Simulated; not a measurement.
# Nb2Cr4, a composed functional: a self-consistent calculation at fixed positions

Program: an electronic-structure code (development build), plane waves with its own PAW datasets. The cell is strained, with displaced atoms. It was generated, and needn't be a real material.

## Input

Lengths are in Å, energies in eV and positions fractional. Keys for the starting density, mixing and convergence are left out.

```yaml
crystal:
  lattice:
    - [0.052018, 3.507592, 3.47778]
    - [3.616511, 0.031799, 3.497999]
    - [3.593786, 3.505085, 0.054525]
  atoms:
    - { symbol: Nb, position: [0.015261, 0.00565, 0.96917] }
    - { symbol: Nb, position: [0.242508, 0.275698, 0.274417] }
    - { symbol: Cr, position: [0.592884, 0.64369, 0.63537] }
    - { symbol: Cr, position: [0.133422, 0.663248, 0.58472] }
    - { symbol: Cr, position: [0.711628, 0.625033, 0.060564] }
    - { symbol: Cr, position: [0.615579, 0.13342, 0.640352] }
kpoints:
  mp_grid: { grid: [3, 3, 3], shift: [0, 0, 0] }
magnetization:
  spin_polarized: false
scf:
  occupations: { method: fermi_dirac }
hamiltonian:
  pseudopotentials: { kind: paw }
  xc:
    exchange: pbe
    correlation: pbe
    exx: { coeff: 0.225, omega: 0.328 }
basis:
  ecutwfc: 420
```

## Result

The hybrid ran on the mesh above. Its free energy and density were then corrected to a 5×5×5 mesh, by adding the change that a PBE run showed between the two meshes.

- Free energy: -22610.6500 eV per cell, -3768.4417 eV per atom (its zero depends on the PAW datasets)
- Valence electrons: 82
- k-points at the start of the run: 14
- Spin: not polarised

Electrons near each atom are the smooth valence density's integral over a sphere (radii in Å: Nb 1.40, Cr 1.40). The spheres may overlap, only waves up to 11 Å⁻¹ are summed, and the values aren't ionic charges.

| Atom | Electrons |
|---|---|
| Nb 1 | 11.34 |
| Nb 2 | 11.32 |
| Cr 3 | 13.84 |
| Cr 4 | 13.96 |
| Cr 5 | 13.94 |
| Cr 6 | 13.84 |

Long-wave Fourier components of the smooth valence density, as its integral over the cell times exp(-iG·r), in electrons:

| h k l | d, Å | Re | Im |
|---|---|---|---|
| 1 1 1 | 4.105 | -6.60 | -4.16 |
| 0 1 0 | 4.055 | -5.59 | 8.71 |
| 1 0 0 | 4.026 | -3.50 | 6.27 |
| 0 0 1 | 4.021 | -6.27 | 11.4 |
| 0 1 1 | 3.578 | -4.05 | 3.01 |
| 1 0 1 | 3.490 | 0.41 | 1.43 |
| 1 1 0 | 3.460 | -1.60 | 0.95 |
| 1 2 1 | 2.514 | 9.99 | -3.56 |
| 1 1 2 | 2.509 | 10.0 | -2.45 |
| 1 -1 0 | 2.489 | 9.04 | -3.29 |
| 2 1 1 | 2.469 | 8.69 | -7.70 |
| 1 0 -1 | 2.462 | 13.4 | 11.9 |
| 0 1 -1 | 2.445 | 9.86 | -2.54 |
| 1 2 2 | 2.166 | 10.9 | -12.7 |

This state isn't known to be the ground state.
